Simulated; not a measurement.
# As2CaZn2, PBE: a self-consistent calculation at fixed positions

Program: an electronic-structure code (development build), plane waves with its own PAW datasets. The cell is disordered. It was generated, and needn't be a real material.

## Input

Lengths are in Å, energies in eV and positions fractional. Keys for the starting density, mixing and convergence are left out.

```yaml
crystal:
  lattice:
    - [4.710831, -0.118871, 0.633892]
    - [-0.425066, 4.820478, -1.068232]
    - [0.360211, -1.348953, 5.056876]
  atoms:
    - { symbol: As, position: [0.702451, 0.764638, 0.17714] }
    - { symbol: As, position: [0.465751, 0.2079, 0.033261] }
    - { symbol: Ca, position: [0.903277, 0.422541, 0.443674] }
    - { symbol: Zn, position: [0.246328, 0.027831, 0.550908] }
    - { symbol: Zn, position: [0.233595, 0.611585, 0.938802] }
kpoints:
  mp_grid: { grid: [4, 4, 4], shift: [0.5, 0.5, 0.5] }
magnetization:
  spin_polarized: false
scf:
  occupations: { method: fermi_dirac }
  lower_state_search: "off"
hamiltonian:
  pseudopotentials: { kind: paw }
  xc: pbe
basis:
  ecutwfc: 420
```

## Result

- Free energy: -18167.9638 eV per cell, -3633.5928 eV per atom (its zero depends on the PAW datasets)
- Energy extrapolated to zero smearing: -18167.9268 eV per cell
- Valence electrons: 64
- k-points at the start of the run: 32
- Spin: not polarised

Electrons near each atom are the smooth valence density's integral over a sphere (radii in Å: As 1.40, Ca 1.40, Zn 1.40). The spheres may overlap, only waves up to 11 Å⁻¹ are summed, and the values aren't ionic charges.

| Atom | Electrons |
|---|---|
| As 1 | 14.07 |
| As 2 | 13.95 |
| Ca 3 | 8.49 |
| Zn 4 | 11.17 |
| Zn 5 | 11.25 |

Long-wave Fourier components of the smooth valence density, as its integral over the cell times exp(-iG·r), in electrons:

| h k l | d, Å | Re | Im |
|---|---|---|---|
| 1 0 0 | 4.650 | -8.40 | -6.71 |
| 0 0 1 | 4.589 | 10.4 | -9.30 |
| 0 1 0 | 4.385 | 0.14 | 1.64 |
| 0 1 -1 | 4.271 | -12.1 | 3.76 |
| 1 0 1 | 3.560 | 0.34 | 3.07 |
| 1 -1 1 | 3.508 | 3.64 | -2.71 |
| 1 -1 0 | 3.274 | -1.22 | -9.71 |
| 1 1 0 | 3.112 | -14.0 | 0.57 |
| 1 0 -1 | 3.035 | -29.8 | -4.10 |
| 1 1 -1 | 2.876 | 0.84 | 14.4 |
| 0 1 1 | 2.634 | -1.89 | 4.02 |
| 0 1 -2 | 2.560 | -0.52 | 0.45 |
| 1 -1 2 | 2.468 | -19.9 | -26.3 |
| 0 2 -1 | 2.453 | -24.4 | -22.5 |

This state isn't known to be the ground state.
